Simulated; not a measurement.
# BaGaHSn, a composed functional: a self-consistent calculation at fixed positions

Program: an electronic-structure code (development build), plane waves with its own PAW datasets. The cell matches entry 4124016 of the Crystallography Open Database, at 1.001 times its volume per atom.

## Input

Lengths are in Å, energies in eV and positions fractional. Keys for the starting density, mixing and convergence are left out.

```yaml
crystal:
  lattice:
    - [4.560895, 0.0, 0.0]
    - [-2.280448, 3.949851, 0.0]
    - [0.0, 0.0, 5.300202]
  atoms:
    - { symbol: Ba, position: [0.0, 0.0, 0.0] }
    - { symbol: Ga, position: [0.6667, 0.3333, 0.5509] }
    - { symbol: H, position: [0.6667, 0.3333, 0.8737] }
    - { symbol: Sn, position: [0.3333, 0.6667, 0.4424] }
kpoints:
  mp_grid: { grid: [5, 5, 4], shift: [0.0, 0.0, 0.5] }
magnetization:
  spin_polarized: false
scf:
  occupations: { method: fermi_dirac }
  lower_state_search: "off"
hamiltonian:
  pseudopotentials: { kind: paw }
  xc:
    exchange: { pbe: { weight: 1.0, kappa: 0.455, mu: 0.1977 } }
    correlation: pbesol
basis:
  ecutwfc: 420
```

## Result

- Free energy: -15723.3461 eV per cell, -3930.8365 eV per atom (its zero depends on the PAW datasets)
- Energy extrapolated to zero smearing: -15723.3430 eV per cell
- Valence electrons: 38
- k-points at the start of the run: 30
- Spin: not polarised

Electrons near each atom are the smooth valence density's integral over a sphere (radii in Å: Ba 1.40, Ga 1.40, H 0.66, Sn 1.40). The spheres may overlap, only waves up to 11 Å⁻¹ are summed, and the values aren't ionic charges.

| Atom | Electrons |
|---|---|
| Ba 1 | 7.33 |
| Ga 2 | 12.08 |
| H 3 | 0.66 |
| Sn 4 | 12.40 |

Long-wave Fourier components of the smooth valence density, as its integral over the cell times exp(-iG·r), in electrons:

| h k l | d, Å | Re | Im |
|---|---|---|---|
| 0 0 1 | 5.300 | -14.2 | 0.12 |
| 1 -1 0 | 3.950 | -5.55 | -0.95 |
| 1 0 0 | 3.950 | -5.54 | 0.95 |
| 0 1 0 | 3.950 | -5.54 | -0.95 |
| 1 -1 1 | 3.167 | 17.6 | 0.12 |
| 1 -1 -1 | 3.167 | 6.27 | 0.52 |
| 0 1 1 | 3.167 | 17.6 | 0.12 |
| 0 1 -1 | 3.167 | 6.25 | 0.52 |
| 1 0 1 | 3.167 | 6.25 | -0.52 |
| 1 0 -1 | 3.167 | 17.6 | -0.12 |
| 0 0 2 | 2.650 | 14.8 | 0.39 |
| 2 -1 0 | 2.280 | 16.0 | 0.00 |
| 1 -2 0 | 2.280 | 16.0 | 0.00 |
| 1 1 0 | 2.280 | 16.0 | 0.00 |

This state isn't known to be the ground state.
